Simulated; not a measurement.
# Ni4Si2, a composed functional +U: a self-consistent calculation at fixed positions

Program: an electronic-structure code (development build), plane waves with its own PAW datasets. The cell is a known structure type with other elements put in, at an estimated volume. It was generated, and needn't be a real material.

## Input

Lengths are in Å, energies in eV and positions fractional. Keys for the starting density, mixing and convergence are left out.

```yaml
crystal:
  lattice:
    - [4.799105, 0.0, 0.0]
    - [0.0, 5.24436, 0.0]
    - [0.0, 0.0, 3.180719]
  atoms:
    - { symbol: Ni, position: [0.25, 0.34489, 0.0] }
    - { symbol: Ni, position: [0.75, 0.65511, 0.0] }
    - { symbol: Ni, position: [0.75, 0.15511, 0.5] }
    - { symbol: Ni, position: [0.25, 0.84489, 0.5] }
    - { symbol: Si, position: [0.0, 0.0, 0.0] }
    - { symbol: Si, position: [0.5, 0.5, 0.5] }
kpoints:
  mp_grid: { grid: [4, 4, 6], shift: [0.5, 0.0, 0.0] }
magnetization:
  spin_polarized: false
scf:
  occupations: { method: fermi_dirac }
  lower_state_search: "off"
hamiltonian:
  pseudopotentials: { kind: paw }
  xc: { exchange: { rpw86: 0.79, slater: 0.21 }, correlation: pbe }
  hubbard: { projectors: atomic, sites: [{ species: Ni, l: d, u_eff: 5.44 }] }
basis:
  ecutwfc: 420
```

## Result

- Free energy: -24628.6943 eV per cell, -4104.7824 eV per atom (its zero depends on the PAW datasets)
- Energy extrapolated to zero smearing: -24628.6673 eV per cell
- Valence electrons: 80
- k-points at the start of the run: 24
- Spin: not polarised

Electrons near each atom are the smooth valence density's integral over a sphere (radii in Å: Ni 1.38, Si 1.40). The spheres may overlap, only waves up to 11 Å⁻¹ are summed, and the values aren't ionic charges.

| Atom | Electrons |
|---|---|
| Ni 1 | 17.98 |
| Ni 2 | 17.98 |
| Ni 3 | 17.98 |
| Ni 4 | 17.98 |
| Si 5 | 4.35 |
| Si 6 | 4.35 |

Eigenvalues of the Hubbard occupation matrices (for one spin):

- Ni 1 3d: 0.91 0.92 0.94 0.95 0.95
- Ni 2 3d: 0.91 0.92 0.94 0.95 0.95
- Ni 3 3d: 0.91 0.92 0.94 0.95 0.95
- Ni 4 3d: 0.91 0.92 0.94 0.95 0.95

Long-wave Fourier components of the smooth valence density, as its integral over the cell times exp(-iG·r), in electrons:

| h k l | d, Å | Re | Im |
|---|---|---|---|
| 1 1 0 | 3.540 | 3.13 | 0.00 |
| 1 -1 0 | 3.540 | 3.13 | 0.00 |
| 0 1 1 | 2.720 | -27.6 | 0.00 |
| 0 1 -1 | 2.720 | -27.6 | 0.00 |
| 1 0 1 | 2.651 | 1.28 | 0.00 |
| 1 0 -1 | 2.651 | 1.28 | 0.00 |
| 0 2 0 | 2.622 | -17.5 | 0.00 |
| 2 0 0 | 2.400 | -47.4 | 0.00 |
| 1 1 1 | 2.366 | -39.6 | 0.00 |
| 1 1 -1 | 2.366 | -39.6 | 0.00 |
| 1 -1 1 | 2.366 | 39.6 | 0.00 |
| 1 -1 -1 | 2.366 | 39.6 | 0.00 |
| 1 2 0 | 2.301 | 43.5 | 0.00 |
| 1 -2 0 | 2.301 | -43.5 | 0.00 |

This state isn't known to be the ground state.
